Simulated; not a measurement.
# Te2Cl8PdRb2, a composed functional: a self-consistent calculation at fixed positions

Program: an electronic-structure code (development build), plane waves with its own PAW datasets. The cell is a known structure type with other elements put in, at an estimated volume. It was generated, and needn't be a real material.

## Input

Lengths are in Å, energies in eV and positions fractional. Keys for the starting density, mixing and convergence are left out.

```yaml
crystal:
  lattice:
    - [5.798552, 3.453735, 0.0]
    - [5.798552, -3.453735, 0.0]
    - [3.400687, 0.0, -9.363644]
  atoms:
    - { symbol: Te, position: [0.1336, 0.1336, 0.6018] }
    - { symbol: Te, position: [0.8664, 0.8664, 0.3982] }
    - { symbol: Cl, position: [0.9191, 0.9191, 0.691] }
    - { symbol: Cl, position: [0.0809, 0.0809, 0.309] }
    - { symbol: Cl, position: [0.8981, 0.3693, 0.865] }
    - { symbol: Cl, position: [0.6307, 0.1019, 0.135] }
    - { symbol: Cl, position: [0.1019, 0.6307, 0.135] }
    - { symbol: Cl, position: [0.3693, 0.8981, 0.865] }
    - { symbol: Pd, position: [0.0, 0.0, 0.0] }
    - { symbol: Rb, position: [0.3732, 0.3732, 0.8335] }
    - { symbol: Rb, position: [0.6268, 0.6268, 0.1665] }
    - { symbol: Cl, position: [0.3472, 0.3472, 0.499] }
    - { symbol: Cl, position: [0.6528, 0.6528, 0.501] }
kpoints:
  mp_grid: { grid: [3, 3, 2], shift: [0.0, 0.0, 0.5] }
magnetization:
  spin_polarized: false
scf:
  occupations: { method: fermi_dirac }
  lower_state_search: "off"
hamiltonian:
  pseudopotentials: { kind: paw }
  xc: { exchange: { slater: 0.53, rpw86: 0.47 }, correlation: vwn5 }
basis:
  ecutwfc: 420
```

## Result

- Free energy: -35984.9497 eV per cell, -2768.0731 eV per atom (its zero depends on the PAW datasets)
- Energy extrapolated to zero smearing: -35984.8478 eV per cell
- Valence electrons: 124
- k-points at the start of the run: 6
- Spin: not polarised

Electrons near each atom are the smooth valence density's integral over a sphere (radii in Å: Te 1.40, Cl 1.28, Pd 1.40, Rb 1.40). The spheres may overlap, only waves up to 11 Å⁻¹ are summed, and the values aren't ionic charges.

| Atom | Electrons |
|---|---|
| Te 1 | 14.05 |
| Te 2 | 14.05 |
| Cl 3 | 6.24 |
| Cl 4 | 6.24 |
| Cl 5 | 6.22 |
| Cl 6 | 6.22 |
| Cl 7 | 6.22 |
| Cl 8 | 6.22 |
| Pd 9 | 17.35 |
| Rb 10 | 7.44 |
| Rb 11 | 7.44 |
| Cl 12 | 6.23 |
| Cl 13 | 6.23 |

Long-wave Fourier components of the smooth valence density, as its integral over the cell times exp(-iG·r), in electrons:

| h k l | d, Å | Re | Im |
|---|---|---|---|
| 0 0 1 | 9.364 | 0.78 | 0.00 |
| 0 1 0 | 5.835 | 28.9 | 0.00 |
| 1 0 0 | 5.835 | 28.9 | 0.00 |
| 1 1 1 | 5.617 | 30.0 | 0.00 |
| 1 1 0 | 5.450 | 11.9 | 0.00 |
| 0 1 1 | 5.416 | 16.4 | 0.00 |
| 1 0 1 | 5.416 | 16.4 | 0.00 |
| 0 0 2 | 4.682 | 15.9 | 0.00 |
| 0 1 -1 | 4.590 | -14.0 | 0.00 |
| 1 0 -1 | 4.590 | -14.0 | 0.00 |
| 1 1 2 | 4.363 | -0.69 | 0.00 |
| 1 1 -1 | 4.136 | 5.12 | 0.00 |
| 0 1 2 | 4.029 | 5.53 | 0.00 |
| 1 0 2 | 4.029 | 5.53 | 0.00 |

This state isn't known to be the ground state.
